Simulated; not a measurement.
# Os2PdCl4, a composed functional: a self-consistent calculation at fixed positions

Program: an electronic-structure code (development build), plane waves with its own PAW datasets. The cell is a known structure type with other elements put in, at an estimated volume. It was generated, and needn't be a real material.

## Input

Lengths are in Å, energies in eV and positions fractional. Keys for the starting density, mixing and convergence are left out.

```yaml
crystal:
  lattice:
    - [6.470087, 0.0, 0.0]
    - [0.0, 6.470087, 0.0]
    - [0.0, 0.0, 3.76809]
  atoms:
    - { symbol: Os, position: [0.0, 0.5, 0.5] }
    - { symbol: Os, position: [0.5, 0.0, 0.5] }
    - { symbol: Pd, position: [0.0, 0.0, 0.0] }
    - { symbol: Cl, position: [0.23, 0.23, 0.0] }
    - { symbol: Cl, position: [0.77, 0.23, 0.0] }
    - { symbol: Cl, position: [0.77, 0.77, 0.0] }
    - { symbol: Cl, position: [0.23, 0.77, 0.0] }
kpoints:
  mp_grid: { grid: [3, 3, 5], shift: [0.0, 0.0, 0.5] }
magnetization:
  spin_polarized: false
scf:
  occupations: { method: fermi_dirac }
  lower_state_search: "off"
hamiltonian:
  pseudopotentials: { kind: paw }
  xc: { exchange: pbe, correlation: lda }
basis:
  ecutwfc: 420
```

## Result

- Free energy: -34350.7331 eV per cell, -4907.2476 eV per atom (its zero depends on the PAW datasets)
- Energy extrapolated to zero smearing: -34350.5385 eV per cell
- Valence electrons: 78
- k-points at the start of the run: 9
- Spin: not polarised

Electrons near each atom are the smooth valence density's integral over a sphere (radii in Å: Os 1.40, Pd 1.40, Cl 1.28). The spheres may overlap, only waves up to 11 Å⁻¹ are summed, and the values aren't ionic charges.

| Atom | Electrons |
|---|---|
| Os 1 | 14.26 |
| Os 2 | 14.26 |
| Pd 3 | 18.26 |
| Cl 4 | 6.37 |
| Cl 5 | 6.37 |
| Cl 6 | 6.37 |
| Cl 7 | 6.37 |

Long-wave Fourier components of the smooth valence density, as its integral over the cell times exp(-iG·r), in electrons:

| h k l | d, Å | Re | Im |
|---|---|---|---|
| 0 1 0 | 6.470 | 19.1 | 0.00 |
| 1 0 0 | 6.470 | 19.1 | 0.00 |
| 1 1 0 | 4.575 | -9.62 | 0.00 |
| 1 -1 0 | 4.575 | -9.62 | 0.00 |
| 0 0 1 | 3.768 | 9.11 | 0.00 |
| 0 1 1 | 3.256 | 14.2 | 0.00 |
| 0 1 -1 | 3.256 | 14.2 | 0.00 |
| 1 0 1 | 3.256 | 14.2 | 0.00 |
| 1 0 -1 | 3.256 | 14.2 | 0.00 |
| 0 2 0 | 3.235 | 17.0 | 0.00 |
| 2 0 0 | 3.235 | 17.0 | 0.00 |
| 1 1 1 | 2.909 | 29.1 | 0.00 |
| 1 1 -1 | 2.909 | 29.1 | 0.00 |
| 1 -1 1 | 2.909 | 29.1 | 0.00 |

This state isn't known to be the ground state.
